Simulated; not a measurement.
# NaCrSe2, a composed functional: a self-consistent calculation at fixed positions

Program: an electronic-structure code (development build), plane waves with its own PAW datasets. The cell matches entry 9012110 of the Crystallography Open Database, at 1.014 times its volume per atom.

## Input

Lengths are in Å, energies in eV and positions fractional. Keys for the starting density, mixing and convergence are left out.

```yaml
crystal:
  lattice:
    - [1.874774, 3.247197, 0.0]
    - [-1.874774, 3.247197, 0.0]
    - [0.0, -2.164798, 6.776844]
  atoms:
    - { symbol: Na, position: [0.5, 0.5, 0.5], spin: 0.0 }
    - { symbol: Cr, position: [0.0, 0.0, 0.0], spin: 3.0 }
    - { symbol: Se, position: [0.2655, 0.2655, 0.7965], spin: 0.0 }
    - { symbol: Se, position: [0.7345, 0.7345, 0.2035], spin: 0.0 }
kpoints:
  mp_grid: { grid: [6, 6, 3], shift: [0, 0, 0] }
magnetization:
  spin_polarized: true
scf:
  occupations: { method: fermi_dirac }
hamiltonian:
  pseudopotentials: { kind: paw }
  xc:
    exchange: pbe
    correlation: pbe
    exx: { coeff: 0.371, omega: 0.235 }
basis:
  ecutwfc: 420
```

## Result

- Free energy: -15810.1663 eV per cell, -3952.5416 eV per atom (its zero depends on the PAW datasets)
- Energy extrapolated to zero smearing: -15810.1663 eV per cell
- Valence electrons: 55
- k-points at the start of the run: 34
- Spin: collinear
- Total spin moment of the cell: about 3.0 μB

Electrons near each atom are the smooth valence density's integral over a sphere (radii in Å: Na 1.40, Cr 1.40, Se 1.40). The spheres may overlap, only waves up to 11 Å⁻¹ are summed, and the values aren't ionic charges. The spin moments are the program's own, from other spheres that don't overlap.

| Atom | Electrons | Spin moment, μB |
|---|---|---|
| Na 1 | 8.30 | -0.01 |
| Cr 2 | 13.12 | 3.10 |
| Se 3 | 15.19 | -0.13 |
| Se 4 | 15.19 | -0.13 |

Long-wave Fourier components of the smooth valence density, as its integral over the cell times exp(-iG·r), in electrons:

| h k l | d, Å | Re | Im |
|---|---|---|---|
| 0 0 1 | 6.777 | 12.9 | 0.00 |
| 0 0 2 | 3.388 | -2.71 | 0.00 |
| 0 1 0 | 3.207 | 0.65 | 0.00 |
| 1 1 -1 | 3.207 | 0.65 | 0.00 |
| 1 0 0 | 3.207 | 0.65 | 0.00 |
| 0 1 -1 | 3.093 | -5.69 | 0.00 |
| 1 1 0 | 3.093 | -5.69 | 0.00 |
| 1 0 -1 | 3.093 | -5.69 | 0.00 |
| 0 1 1 | 2.736 | 34.0 | 0.00 |
| 1 0 1 | 2.736 | 34.0 | 0.00 |
| 1 1 -2 | 2.736 | 34.0 | 0.00 |
| 0 1 -2 | 2.537 | -6.96 | 0.00 |
| 1 0 -2 | 2.537 | -6.96 | 0.00 |
| 1 1 1 | 2.537 | -6.96 | 0.00 |

This state isn't known to be the ground state.
